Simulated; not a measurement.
# YO6H2Nb, PBE: a self-consistent calculation at fixed positions

Program: an electronic-structure code (development build), plane waves with its own PAW datasets. The cell is a known structure type with other elements put in, then strained and with its atoms displaced. It was generated, and needn't be a real material.

## Input

Lengths are in Å, energies in eV and positions fractional. Keys for the starting density, mixing and convergence are left out.

```yaml
crystal:
  lattice:
    - [0.001689, 3.632507, 3.65381]
    - [3.580083, 0.025086, 3.630413]
    - [3.615457, 3.644484, -0.010289]
  atoms:
    - { symbol: "Y", position: [0.995355, 0.999408, 0.003691] }
    - { symbol: O, position: [0.732262, 0.25974, 0.287618] }
    - { symbol: O, position: [0.255356, 0.722513, 0.263014] }
    - { symbol: O, position: [0.257595, 0.745297, 0.734302] }
    - { symbol: O, position: [0.731991, 0.299509, 0.722812] }
    - { symbol: O, position: [0.27226, 0.281987, 0.749089] }
    - { symbol: O, position: [0.746267, 0.738668, 0.261407] }
    - { symbol: H, position: [0.237503, 0.266866, 0.25382] }
    - { symbol: H, position: [0.757894, 0.762211, 0.734932] }
    - { symbol: Nb, position: [0.486164, 0.513349, 0.502699] }
kpoints:
  mp_grid: { grid: [4, 4, 4], shift: [0.0, 0.0, 0.0] }
magnetization:
  spin_polarized: false
scf:
  occupations: { method: fermi_dirac, width: 0.0881 }
  lower_state_search: "off"
hamiltonian:
  pseudopotentials: { kind: paw }
  xc: pbe
basis:
  ecutwfc: 420
```

## Result

- Free energy: -11817.1820 eV per cell, -1181.7182 eV per atom (its zero depends on the PAW datasets)
- Energy extrapolated to zero smearing: -11817.0842 eV per cell
- Valence electrons: 62
- k-points at the start of the run: 36
- Spin: not polarised

Electrons near each atom are the smooth valence density's integral over a sphere (radii in Å: Y 1.40, O 0.95, H 0.66, Nb 1.40). The spheres may overlap, only waves up to 11 Å⁻¹ are summed, and the values aren't ionic charges.

| Atom | Electrons |
|---|---|
| Y 1 | 10.79 |
| O 2 | 5.91 |
| O 3 | 5.93 |
| O 4 | 5.99 |
| O 5 | 5.89 |
| O 6 | 5.97 |
| O 7 | 5.87 |
| H 8 | 0.34 |
| H 9 | 0.34 |
| Nb 10 | 16.18 |

Long-wave Fourier components of the smooth valence density, as its integral over the cell times exp(-iG·r), in electrons:

| h k l | d, Å | Re | Im |
|---|---|---|---|
| 0 0 1 | 4.206 | -5.17 | 0.05 |
| 1 1 1 | 4.190 | -4.40 | 0.56 |
| 1 0 0 | 4.187 | -3.95 | -0.57 |
| 0 1 0 | 4.151 | -5.98 | 1.05 |
| 1 1 0 | 3.647 | 23.5 | 1.40 |
| 1 0 1 | 3.626 | 23.3 | -1.53 |
| 0 1 1 | 3.597 | 23.1 | -1.25 |
| 2 1 1 | 2.576 | 3.23 | 1.64 |
| 1 0 -1 | 2.573 | 3.05 | 0.20 |
| 1 1 2 | 2.567 | 2.98 | -1.26 |
| 0 1 -1 | 2.567 | 3.38 | 1.16 |
| 1 2 1 | 2.549 | 3.07 | 1.21 |
| 1 -1 0 | 2.540 | 3.08 | 0.01 |
| 2 1 0 | 2.201 | 0.80 | -0.64 |

This state isn't known to be the ground state.
